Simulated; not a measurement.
# V4Zr2, a composed functional: a self-consistent calculation at fixed positions

Program: an electronic-structure code (development build), plane waves with its own PAW datasets. The cell is strained, with displaced atoms. It was generated, and needn't be a real material.

## Input

Lengths are in Å, energies in eV and positions fractional. Keys for the starting density, mixing and convergence are left out.

```yaml
crystal:
  lattice:
    - [-0.005702, 3.65151, 3.662225]
    - [3.642672, 0.012186, 3.644337]
    - [3.677099, 3.668048, -0.022241]
  atoms:
    - { symbol: V, position: [0.673758, 0.616803, 0.587537] }
    - { symbol: V, position: [0.13618, 0.60273, 0.636143] }
    - { symbol: V, position: [0.593881, 0.670272, 0.132311] }
    - { symbol: V, position: [0.67758, 0.073179, 0.652125] }
    - { symbol: Zr, position: [0.999772, 0.00117, 0.012362] }
    - { symbol: Zr, position: [0.238682, 0.254317, 0.260394] }
kpoints:
  mp_grid: { grid: [4, 4, 4], shift: [0.5, 0.0, 0.0] }
magnetization:
  spin_polarized: false
scf:
  occupations: { method: methfessel_paxton, width: 0.013 }
  lower_state_search: "off"
hamiltonian:
  pseudopotentials: { kind: paw }
  xc: { exchange: { b88: 0.29, slater: 0.71 }, correlation: pbesol }
basis:
  ecutwfc: 420
```

## Result

- Free energy: -19632.2506 eV per cell, -3272.0418 eV per atom (its zero depends on the PAW datasets)
- Energy extrapolated to zero smearing: -19632.2506 eV per cell
- Valence electrons: 76
- k-points at the start of the run: 32
- Spin: not polarised

Electrons near each atom are the smooth valence density's integral over a sphere (radii in Å: V 1.40, Zr 1.40). The spheres may overlap, only waves up to 11 Å⁻¹ are summed, and the values aren't ionic charges.

| Atom | Electrons |
|---|---|
| V 1 | 12.50 |
| V 2 | 12.50 |
| V 3 | 12.54 |
| V 4 | 12.57 |
| Zr 5 | 10.16 |
| Zr 6 | 10.16 |

Long-wave Fourier components of the smooth valence density, as its integral over the cell times exp(-iG·r), in electrons:

| h k l | d, Å | Re | Im |
|---|---|---|---|
| 0 0 1 | 4.255 | -6.83 | 5.04 |
| 1 0 0 | 4.229 | -2.19 | 8.11 |
| 1 1 1 | 4.220 | -8.05 | -4.67 |
| 0 1 0 | 4.202 | -3.50 | 9.22 |
| 1 1 0 | 3.664 | -3.90 | -0.03 |
| 0 1 1 | 3.663 | 5.02 | -0.16 |
| 1 0 1 | 3.654 | -5.42 | 0.41 |
| 1 0 -1 | 2.605 | 8.81 | -5.74 |
| 1 1 2 | 2.597 | 9.56 | -4.49 |
| 0 1 -1 | 2.589 | 10.5 | -1.09 |
| 2 1 1 | 2.586 | 9.22 | -0.44 |
| 1 -1 0 | 2.576 | 10.1 | 7.34 |
| 1 2 1 | 2.576 | 9.02 | -4.01 |
| 0 1 2 | 2.220 | 11.8 | 11.9 |

This state isn't known to be the ground state.
